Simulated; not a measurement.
# Si4Ir4La4, PBE: a self-consistent calculation at fixed positions

Program: an electronic-structure code (development build), plane waves with its own PAW datasets. The cell is a slab in vacuum. It was generated, and needn't be a real material.

## Input

Lengths are in Å, energies in eV and positions fractional. Keys for the starting density, mixing and convergence are left out.

```yaml
crystal:
  lattice:
    - [7.642031, 0.0, 0.0]
    - [0.025177, 6.923373, 0.0]
    - [0.0, 0.0, 14.320288]
  atoms:
    - { symbol: Si, position: [0.387044, 0.276504, 0.234183] }
    - { symbol: Si, position: [0.89852, 0.214464, 0.070842] }
    - { symbol: Si, position: [0.097759, 0.779519, 0.226065] }
    - { symbol: Si, position: [0.617709, 0.728671, 0.075728] }
    - { symbol: Ir, position: [0.076194, 0.162118, 0.230992] }
    - { symbol: Ir, position: [0.57076, 0.350542, 0.078688] }
    - { symbol: Ir, position: [0.454181, 0.647942, 0.222415] }
    - { symbol: Ir, position: [0.935317, 0.831099, 0.066456] }
    - { symbol: La, position: [0.671655, 0.002083, 0.217795] }
    - { symbol: La, position: [0.182636, 0.492375, 0.073312] }
    - { symbol: La, position: [0.822412, 0.49178, 0.234394] }
    - { symbol: La, position: [0.307631, 0.995321, 0.066958] }
kpoints:
  mp_grid: { grid: [3, 3, 1], shift: [0.0, 0.5, 0.0] }
magnetization:
  spin_polarized: false
scf:
  occupations: { method: fermi_dirac }
  lower_state_search: "off"
hamiltonian:
  pseudopotentials: { kind: paw }
  xc: pbe
basis:
  ecutwfc: 420
```

## Result

- Free energy: -75284.3295 eV per cell, -6273.6941 eV per atom (its zero depends on the PAW datasets)
- Energy extrapolated to zero smearing: -75284.1596 eV per cell
- Valence electrons: 128
- k-points at the start of the run: 5
- Spin: not polarised

Electrons near each atom are the smooth valence density's integral over a sphere (radii in Å: Si 1.40, Ir 1.40, La 1.40). The spheres may overlap, only waves up to 11 Å⁻¹ are summed, and the values aren't ionic charges.

| Atom | Electrons |
|---|---|
| Si 1 | 3.28 |
| Si 2 | 3.20 |
| Si 3 | 3.18 |
| Si 4 | 3.39 |
| Ir 5 | 15.84 |
| Ir 6 | 15.81 |
| Ir 7 | 15.86 |
| Ir 8 | 15.85 |
| La 9 | 8.34 |
| La 10 | 8.31 |
| La 11 | 8.31 |
| La 12 | 8.26 |

Long-wave Fourier components of the smooth valence density, as its integral over the cell times exp(-iG·r), in electrons:

| h k l | d, Å | Re | Im |
|---|---|---|---|
| 0 0 1 | 14.320 | 64.3 | -87.8 |
| 1 0 0 | 7.642 | -0.24 | 0.82 |
| 0 0 2 | 7.160 | -18.7 | -59.3 |
| 0 1 0 | 6.923 | -2.33 | -0.44 |
| 1 0 1 | 6.742 | 0.51 | 2.55 |
| 1 0 -1 | 6.742 | -0.28 | -0.51 |
| 0 1 1 | 6.233 | -2.26 | 4.28 |
| 0 1 -1 | 6.233 | 1.34 | -0.72 |
| 1 0 2 | 5.225 | 3.95 | 3.62 |
| 1 0 -2 | 5.225 | 1.03 | -1.66 |
| 1 1 0 | 5.140 | 15.2 | -2.18 |
| 1 -1 0 | 5.122 | 20.0 | -1.87 |
| 0 1 2 | 4.977 | 2.53 | 4.98 |
| 0 1 -2 | 4.977 | 1.09 | 1.70 |

This state isn't known to be the ground state.
